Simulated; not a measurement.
# Sn2NdNi2, PBE: a self-consistent calculation at fixed positions

Program: an electronic-structure code (development build), plane waves with its own PAW datasets. The cell matches entry 1539403 of the Crystallography Open Database, at 0.988 times its volume per atom.

## Input

Lengths are in Å, energies in eV and positions fractional. Keys for the starting density, mixing and convergence are left out.

```yaml
crystal:
  lattice:
    - [0.0, 4.393951, 0.0]
    - [4.393951, 0.0, 0.0]
    - [2.196975, 2.196975, -5.040442]
  atoms:
    - { symbol: Sn, position: [0.38, 0.38, 0.24] }
    - { symbol: Sn, position: [0.62, 0.62, 0.76] }
    - { symbol: Nd, position: [0.0, 0.0, 0.0] }
    - { symbol: Ni, position: [0.75, 0.25, 0.5] }
    - { symbol: Ni, position: [0.25, 0.75, 0.5] }
kpoints:
  mp_grid: { grid: [5, 5, 4], shift: [0.0, 0.0, 0.5] }
magnetization:
  spin_polarized: false
scf:
  occupations: { method: fermi_dirac, width: 0.0755 }
  lower_state_search: "off"
hamiltonian:
  pseudopotentials: { kind: paw }
  xc: pbe
basis:
  ecutwfc: 420
```

## Result

- Free energy: -31058.5605 eV per cell, -6211.7121 eV per atom (its zero depends on the PAW datasets)
- Energy extrapolated to zero smearing: -31058.3414 eV per cell
- Valence electrons: 78
- k-points at the start of the run: 30
- Spin: not polarised

Electrons near each atom are the smooth valence density's integral over a sphere (radii in Å: Sn 1.40, Nd 1.40, Ni 1.38). The spheres may overlap, only waves up to 11 Å⁻¹ are summed, and the values aren't ionic charges.

| Atom | Electrons |
|---|---|
| Sn 1 | 12.66 |
| Sn 2 | 12.66 |
| Nd 3 | 11.47 |
| Ni 4 | 17.68 |
| Ni 5 | 17.68 |

Long-wave Fourier components of the smooth valence density, as its integral over the cell times exp(-iG·r), in electrons:

| h k l | d, Å | Re | Im |
|---|---|---|---|
| 0 0 1 | 5.040 | -20.6 | 0.00 |
| 0 1 0 | 4.028 | -5.89 | 0.00 |
| 0 1 1 | 4.028 | -5.89 | 0.00 |
| 1 0 0 | 4.028 | -5.89 | 0.00 |
| 1 0 1 | 4.028 | -5.89 | 0.00 |
| 1 1 1 | 3.107 | -4.18 | 0.00 |
| 1 -1 0 | 3.107 | -4.18 | 0.00 |
| 0 1 2 | 2.669 | 14.8 | 0.00 |
| 0 1 -1 | 2.669 | 14.8 | 0.00 |
| 1 0 2 | 2.669 | 14.8 | 0.00 |
| 1 0 -1 | 2.669 | 14.8 | 0.00 |
| 1 1 0 | 2.645 | 31.8 | 0.00 |
| 1 1 2 | 2.645 | 31.8 | 0.00 |
| 1 -1 1 | 2.645 | 31.8 | 0.00 |

This state isn't known to be the ground state.
